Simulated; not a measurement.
# Mg3La, RPBE with spin-orbit coupling: a self-consistent calculation at fixed positions

Program: an electronic-structure code (development build), plane waves with its own PAW datasets. The cell is strained, with displaced atoms. It was generated, and needn't be a real material.

## Input

Lengths are in Å, energies in eV and positions fractional. Keys for the starting density, mixing and convergence are left out.

```yaml
crystal:
  lattice:
    - [0.003996, 3.805689, 3.798251]
    - [3.805995, 0.000365, 3.801881]
    - [3.803048, 3.806373, 0.003312]
  atoms:
    - { symbol: Mg, position: [0.496404, 0.532769, 0.433131] }
    - { symbol: La, position: [0.000105, 0.946379, 0.9564] }
    - { symbol: Mg, position: [0.18425, 0.202073, 0.300163] }
    - { symbol: Mg, position: [0.69247, 0.792755, 0.776291] }
kpoints:
  mp_grid: { grid: [4, 4, 4], shift: [0.0, 0.5, 0.5] }
magnetization:
  noncollinear: true
  spin_orbit: true
scf:
  occupations: { method: cold, width: 0.0159 }
hamiltonian:
  pseudopotentials: { kind: paw_fr }
  xc: rpbe
basis:
  ecutwfc: 420
```

## Result

- Free energy: -12044.5308 eV per cell, -3011.1327 eV per atom (its zero depends on the PAW datasets)
- Energy extrapolated to zero smearing: -12044.5307 eV per cell
- Valence electrons: 41
- k-points at the start of the run: 32
- Spin: spinor wavefunctions, with every site's spin moment under 0.01 μB

Electrons near each atom are the smooth valence density's integral over a sphere (radii in Å: Mg 1.40, La 1.40). The spheres may overlap, only waves up to 11 Å⁻¹ are summed, and the values aren't ionic charges.

| Atom | Electrons |
|---|---|
| Mg 1 | 8.82 |
| La 2 | 8.28 |
| Mg 3 | 8.92 |
| Mg 4 | 8.94 |

Long-wave Fourier components of the smooth valence density, as its integral over the cell times exp(-iG·r), in electrons:

| h k l | d, Å | Re | Im |
|---|---|---|---|
| 1 1 1 | 4.393 | -6.49 | 1.21 |
| 0 1 0 | 4.393 | 2.71 | 3.94 |
| 0 0 1 | 4.388 | -2.46 | -1.28 |
| 1 0 0 | 4.387 | -1.34 | -0.04 |
| 1 0 1 | 3.806 | -3.04 | 2.60 |
| 0 1 1 | 3.803 | -2.73 | 8.27 |
| 1 1 0 | 3.798 | -0.76 | -5.44 |
| 1 1 2 | 2.690 | 20.5 | 5.50 |
| 1 2 1 | 2.690 | 20.0 | 4.87 |
| 1 -1 0 | 2.690 | 21.6 | 5.15 |
| 0 1 -1 | 2.689 | 20.7 | -0.56 |
| 2 1 1 | 2.688 | 20.1 | 10.3 |
| 1 0 -1 | 2.685 | 20.0 | 4.38 |
| 2 1 2 | 2.295 | -1.16 | -1.48 |

This state isn't known to be the ground state.
